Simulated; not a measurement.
# V2O4, LDA +U: a self-consistent calculation at fixed positions

Program: an electronic-structure code (development build), plane waves with its own PAW datasets. The cell is a known structure type with other elements put in, at an estimated volume. It was generated, and needn't be a real material.

## Input

Lengths are in Å, energies in eV and positions fractional. Keys for the starting density, mixing and convergence are left out.

```yaml
crystal:
  lattice:
    - [4.49042529, 0.0, 0.0]
    - [0.0, 4.49042529, 0.0]
    - [0.0, 0.0, 2.95178859]
  atoms:
    - { symbol: V, position: [0.0, 0.0, 0.0], spin: 1.0 }
    - { symbol: V, position: [0.5, 0.5, 0.5], spin: 1.0 }
    - { symbol: O, position: [0.304, 0.304, 0.0] }
    - { symbol: O, position: [0.696, 0.696, 0.0] }
    - { symbol: O, position: [0.804, 0.196, 0.5] }
    - { symbol: O, position: [0.196, 0.804, 0.5] }
kpoints:
  mp_grid: { grid: [4, 4, 6], shift: [0.0, 0.0, 0.5] }
magnetization:
  spin_polarized: true
scf:
  occupations: { method: fermi_dirac }
hamiltonian:
  pseudopotentials: { kind: paw }
  xc: lda
  hubbard:
    projectors: all-electron-ortho-atomic
    sites: [{ species: V, l: d, u_eff: 4.04 }]
basis:
  ecutwfc: 420
```

## Result

- Free energy: -7938.9827 eV per cell, -1323.1638 eV per atom (its zero depends on the PAW datasets)
- Energy extrapolated to zero smearing: -7938.9820 eV per cell
- Valence electrons: 50
- k-points at the start of the run: 18
- Spin: collinear
- Total spin moment of the cell: about 2.0 μB

Electrons near each atom are the smooth valence density's integral over a sphere (radii in Å: V 1.40, O 0.95). The spheres may overlap, only waves up to 11 Å⁻¹ are summed, and the values aren't ionic charges. The spin moments are the program's own, from other spheres that don't overlap.

| Atom | Electrons | Spin moment, μB |
|---|---|---|
| V 1 | 13.28 | 0.87 |
| V 2 | 13.28 | 0.87 |
| O 3 | 5.75 | -0.05 |
| O 4 | 5.75 | -0.05 |
| O 5 | 5.75 | -0.05 |
| O 6 | 5.75 | -0.05 |

Long-wave Fourier components of the smooth valence density, as its integral over the cell times exp(-iG·r), in electrons:

| h k l | d, Å | Re | Im |
|---|---|---|---|
| 1 1 0 | 3.175 | 18.9 | 0.00 |
| 1 -1 0 | 3.175 | 18.9 | 0.00 |
| 0 1 1 | 2.467 | 8.77 | 0.00 |
| 0 1 -1 | 2.467 | 8.77 | 0.00 |
| 1 0 1 | 2.467 | 8.77 | 0.00 |
| 1 0 -1 | 2.467 | 8.77 | 0.00 |
| 0 2 0 | 2.245 | 2.00 | 0.00 |
| 2 0 0 | 2.245 | 2.00 | 0.00 |
| 1 1 1 | 2.162 | -11.8 | 0.00 |
| 1 1 -1 | 2.162 | -11.8 | 0.00 |
| 1 -1 1 | 2.162 | 11.8 | 0.00 |
| 1 -1 -1 | 2.162 | 11.8 | 0.00 |
| 1 2 0 | 2.008 | 7.37 | 0.00 |
| 1 -2 0 | 2.008 | -7.37 | 0.00 |

This state isn't known to be the ground state.
